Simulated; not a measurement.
# ZrIr, PBE: a self-consistent calculation at fixed positions

Program: an electronic-structure code (development build), plane waves with its own PAW datasets. The cell matches entry 1523583 of the Crystallography Open Database, at 1.025 times its volume per atom.

## Input

Lengths are in Å, energies in eV and positions fractional. Keys for the starting density, mixing and convergence are left out.

```yaml
crystal:
  lattice:
    - [3.345857, 0.0, 0.0]
    - [0.0, 3.345857, 0.0]
    - [0.0, 0.0, 3.345857]
  atoms:
    - { symbol: Zr, position: [0.5, 0.5, 0.5] }
    - { symbol: Ir, position: [0.0, 0.0, 0.0] }
kpoints:
  mp_grid: { grid: [5, 5, 5], shift: [0.0, 0.0, 0.0] }
magnetization:
  spin_polarized: false
scf:
  occupations: { method: fermi_dirac }
  lower_state_search: "off"
hamiltonian:
  pseudopotentials: { kind: paw }
  xc: pbe
basis:
  ecutwfc: 420
```

## Result

- Free energy: -16120.6891 eV per cell, -8060.3445 eV per atom (its zero depends on the PAW datasets)
- Energy extrapolated to zero smearing: -16120.6444 eV per cell
- Valence electrons: 29
- k-points at the start of the run: 10
- Spin: not polarised

Electrons near each atom are the smooth valence density's integral over a sphere (radii in Å: Zr 1.40, Ir 1.40). The spheres may overlap, only waves up to 11 Å⁻¹ are summed, and the values aren't ionic charges.

| Atom | Electrons |
|---|---|
| Zr 1 | 10.06 |
| Ir 2 | 15.94 |

Long-wave Fourier components of the smooth valence density, as its integral over the cell times exp(-iG·r), in electrons:

| h k l | d, Å | Re | Im |
|---|---|---|---|
| 0 0 1 | 3.346 | 4.37 | 0.00 |
| 0 1 0 | 3.346 | 4.37 | 0.00 |
| 1 0 0 | 3.346 | 4.37 | 0.00 |
| 0 1 1 | 2.366 | 11.7 | 0.00 |
| 0 1 -1 | 2.366 | 11.7 | 0.00 |
| 1 0 1 | 2.366 | 11.7 | 0.00 |
| 1 0 -1 | 2.366 | 11.7 | 0.00 |
| 1 1 0 | 2.366 | 11.7 | 0.00 |
| 1 -1 0 | 2.366 | 11.7 | 0.00 |
| 1 1 1 | 1.932 | 2.30 | 0.00 |
| 1 1 -1 | 1.932 | 2.30 | 0.00 |
| 1 -1 1 | 1.932 | 2.30 | 0.00 |
| 1 -1 -1 | 1.932 | 2.30 | 0.00 |
| 0 0 2 | 1.673 | 5.89 | 0.00 |

This state isn't known to be the ground state.
